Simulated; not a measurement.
# Mn3ZnN, a composed functional: a self-consistent calculation at fixed positions

Program: an electronic-structure code (development build), plane waves with its own PAW datasets. The cell matches entry 1009051 of the Crystallography Open Database, at 1.025 times its volume per atom.

## Input

Lengths are in Å, energies in eV and positions fractional. Keys for the starting density, mixing and convergence are left out.

```yaml
crystal:
  lattice:
    - [3.934641, 0.0, 0.0]
    - [0.0, 3.934641, 0.0]
    - [0.0, 0.0, 3.934641]
  atoms:
    - { symbol: Mn, position: [0.0, 0.5, 0.5], spin: 4.5 }
    - { symbol: Mn, position: [0.5, 0.0, 0.5], spin: -4.5 }
    - { symbol: Mn, position: [0.5, 0.5, 0.0], spin: 4.5 }
    - { symbol: Zn, position: [0.0, 0.0, 0.0] }
    - { symbol: "N", position: [0.5, 0.5, 0.5] }
kpoints:
  mp_grid: { grid: [3, 3, 3], shift: [0, 0, 0] }
magnetization:
  spin_polarized: true
scf:
  occupations: { method: fermi_dirac, width: 0.0997 }
hamiltonian:
  pseudopotentials: { kind: paw }
  xc:
    exchange: pbe
    correlation: pbe
    exx: { coeff: 0.279, omega: 0.261 }
basis:
  ecutwfc: 420
```

## Result

The hybrid ran on the mesh above. Its free energy and density were then corrected to a 5×5×5 mesh, by adding the change that a PBE run showed between the two meshes.

- Free energy: -15397.8836 eV per cell, -3079.5767 eV per atom (its zero depends on the PAW datasets)
- Valence electrons: 62
- k-points at the start of the run: 6
- Spin: collinear
- Total spin moment of the cell: about 3.2 μB

Electrons near each atom are the smooth valence density's integral over a sphere (radii in Å: Mn 1.40, Zn 1.40, N 1.02). The spheres may overlap, only waves up to 11 Å⁻¹ are summed, and the values aren't ionic charges. The spin moments are the program's own, from other spheres that don't overlap.

| Atom | Electrons | Spin moment, μB |
|---|---|---|
| Mn 1 | 14.76 | 3.45 |
| Mn 2 | 14.74 | -3.46 |
| Mn 3 | 14.76 | 3.45 |
| Zn 4 | 11.47 | -0.07 |
| N 5 | 5.24 | -0.04 |

Long-wave Fourier components of the smooth valence density, as its integral over the cell times exp(-iG·r), in electrons:

| h k l | d, Å | Re | Im |
|---|---|---|---|
| 0 0 1 | 3.935 | -6.19 | 0.00 |
| 0 1 0 | 3.935 | -6.19 | 0.00 |
| 1 0 0 | 3.935 | -6.19 | 0.00 |
| 0 1 1 | 2.782 | 1.43 | 0.00 |
| 0 1 -1 | 2.782 | 1.43 | 0.00 |
| 1 0 1 | 2.782 | 1.39 | 0.00 |
| 1 0 -1 | 2.782 | 1.39 | 0.00 |
| 1 1 0 | 2.782 | 1.43 | 0.00 |
| 1 -1 0 | 2.782 | 1.43 | 0.00 |
| 1 1 1 | 2.272 | 29.8 | 0.00 |
| 1 1 -1 | 2.272 | 29.8 | 0.00 |
| 1 -1 1 | 2.272 | 29.8 | 0.00 |
| 1 -1 -1 | 2.272 | 29.8 | 0.00 |
| 0 0 2 | 1.967 | 30.6 | 0.00 |

This state isn't known to be the ground state.
